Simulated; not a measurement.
# OBrH, r2SCAN: a self-consistent calculation at fixed positions

Program: an electronic-structure code (development build), plane waves with its own PAW datasets. The system is an isolated atom, molecule or cluster in a periodic box.

## Input

Lengths are in Å, energies in eV and positions fractional. Keys for the starting density, mixing and convergence are left out.

```yaml
crystal:
  lattice:
    - [9.903487, 0.0, 0.0]
    - [0.0, 9.223424, 0.0]
    - [0.0, 0.0, 8.432032]
  atoms:
    - { symbol: O, position: [0.469332053, 0.572268435, 0.516145191] }
    - { symbol: Br, position: [0.601640331, 0.427731565, 0.532123481] }
    - { symbol: H, position: [0.398359669, 0.525456577, 0.467876519] }
kpoints:
  mp_grid: { grid: [1, 1, 1], shift: [0.0, 0.0, 0.0] }
magnetization:
  spin_polarized: false
scf:
  occupations: { method: fermi_dirac }
  lower_state_search: "off"
hamiltonian:
  pseudopotentials: { kind: paw }
  xc: r2scan
basis:
  ecutwfc: 500
```

## Result

- Free energy: -3375.2646 eV per cell, -1125.0882 eV per atom (its zero depends on the PAW datasets)
- Energy extrapolated to zero smearing: -3375.2646 eV per cell
- Valence electrons: 14
- k-points at the start of the run: 1
- Spin: not polarised

Electrons near each atom are the smooth valence density's integral over a sphere (radii in Å: O 0.95, Br 1.40, H 0.66). The spheres may overlap, only waves up to 11 Å⁻¹ are summed, and the values aren't ionic charges.

| Atom | Electrons |
|---|---|
| O 1 | 5.81 |
| Br 2 | 6.13 |
| H 3 | 1.19 |

Long-wave Fourier components of the smooth valence density, as its integral over the cell times exp(-iG·r), in electrons:

| h k l | d, Å | Re | Im |
|---|---|---|---|
| 1 0 0 | 9.903 | -11.7 | 2.24 |
| 0 1 0 | 9.223 | -11.8 | 0.02 |
| 0 0 1 | 8.432 | -12.7 | 1.71 |
| 1 1 0 | 6.750 | 11.9 | -2.29 |
| 1 -1 0 | 6.750 | 7.84 | -1.22 |
| 1 0 1 | 6.420 | 10.1 | -3.21 |
| 1 0 -1 | 6.420 | 11.3 | -0.42 |
| 0 1 1 | 6.223 | 11.0 | -1.66 |
| 0 1 -1 | 6.223 | 10.5 | 1.18 |
| 1 1 1 | 5.269 | -10.5 | 3.53 |
| 1 1 -1 | 5.269 | -11.2 | 0.64 |
| 1 -1 1 | 5.269 | -6.57 | 1.59 |
| 1 -1 -1 | 5.269 | -7.85 | -0.12 |
| 2 0 0 | 4.952 | 6.81 | -2.09 |

This state isn't known to be the ground state.
